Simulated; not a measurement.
# In4As4Ca2, a composed functional: a self-consistent calculation at fixed positions

Program: an electronic-structure code (development build), plane waves with its own PAW datasets. The cell is strained, with displaced atoms. It was generated, and needn't be a real material.

## Input

Lengths are in Å, energies in eV and positions fractional. Keys for the starting density, mixing and convergence are left out.

```yaml
crystal:
  lattice:
    - [4.105633, -0.039149, 0.045074]
    - [-2.086721, 3.667704, -0.098457]
    - [0.192607, -0.374608, 17.267401]
  atoms:
    - { symbol: In, position: [0.312031, 0.646115, 0.179321] }
    - { symbol: In, position: [0.658372, 0.373333, 0.675933] }
    - { symbol: In, position: [0.347342, 0.697057, 0.327838] }
    - { symbol: In, position: [0.69262, 0.367922, 0.828215] }
    - { symbol: As, position: [0.360273, 0.680007, 0.599813] }
    - { symbol: As, position: [0.691301, 0.378516, 0.10059] }
    - { symbol: As, position: [0.360284, 0.675491, 0.897241] }
    - { symbol: As, position: [0.676044, 0.345352, 0.393224] }
    - { symbol: Ca, position: [0.01013, 0.967073, 0.007169] }
    - { symbol: Ca, position: [0.991595, 0.960499, 0.505732] }
kpoints:
  mp_grid: { grid: [3, 3, 1], shift: [0, 0, 0] }
magnetization:
  spin_polarized: false
scf:
  occupations: { method: gaussian, width: 0.0136 }
hamiltonian:
  pseudopotentials: { kind: paw }
  xc:
    exchange: pbe
    correlation: pbe
    exx: { coeff: 0.433, omega: 0.276 }
basis:
  ecutwfc: 420
```

## Result

The hybrid ran on the mesh above. Its free energy and density were then corrected to a 5×5×1 mesh, by adding the change that a PBE run showed between the two meshes.

- Free energy: -45494.0014 eV per cell, -4549.4001 eV per atom (its zero depends on the PAW datasets)
- Valence electrons: 132
- k-points at the start of the run: 5
- Spin: not polarised

Electrons near each atom are the smooth valence density's integral over a sphere (radii in Å: In 1.40, As 1.40, Ca 1.40). The spheres may overlap, only waves up to 11 Å⁻¹ are summed, and the values aren't ionic charges.

| Atom | Electrons |
|---|---|
| In 1 | 11.51 |
| In 2 | 11.47 |
| In 3 | 11.57 |
| In 4 | 11.51 |
| As 5 | 14.23 |
| As 6 | 14.25 |
| As 7 | 14.22 |
| As 8 | 14.22 |
| Ca 9 | 8.43 |
| Ca 10 | 8.42 |

Long-wave Fourier components of the smooth valence density, as its integral over the cell times exp(-iG·r), in electrons:

| h k l | d, Å | Re | Im |
|---|---|---|---|
| 0 0 1 | 17.253 | -0.03 | -0.58 |
| 0 0 2 | 8.626 | 5.88 | -0.02 |
| 0 0 3 | 5.751 | 0.85 | 0.99 |
| 0 0 4 | 4.313 | -39.0 | -3.92 |
| 0 1 0 | 3.645 | -32.5 | 8.65 |
| 1 -1 0 | 3.605 | -22.2 | -4.35 |
| 0 1 -1 | 3.597 | -4.89 | -0.10 |
| 1 -1 1 | 3.557 | 3.21 | 2.53 |
| 1 0 0 | 3.549 | -26.9 | 3.49 |
| 0 1 1 | 3.536 | -0.45 | -1.05 |
| 1 -1 -1 | 3.501 | -2.21 | -4.72 |
| 1 0 -1 | 3.478 | 6.55 | 2.97 |
| 1 0 1 | 3.475 | -1.93 | -2.16 |
| 0 0 5 | 3.451 | 0.21 | 0.61 |

This state isn't known to be the ground state.
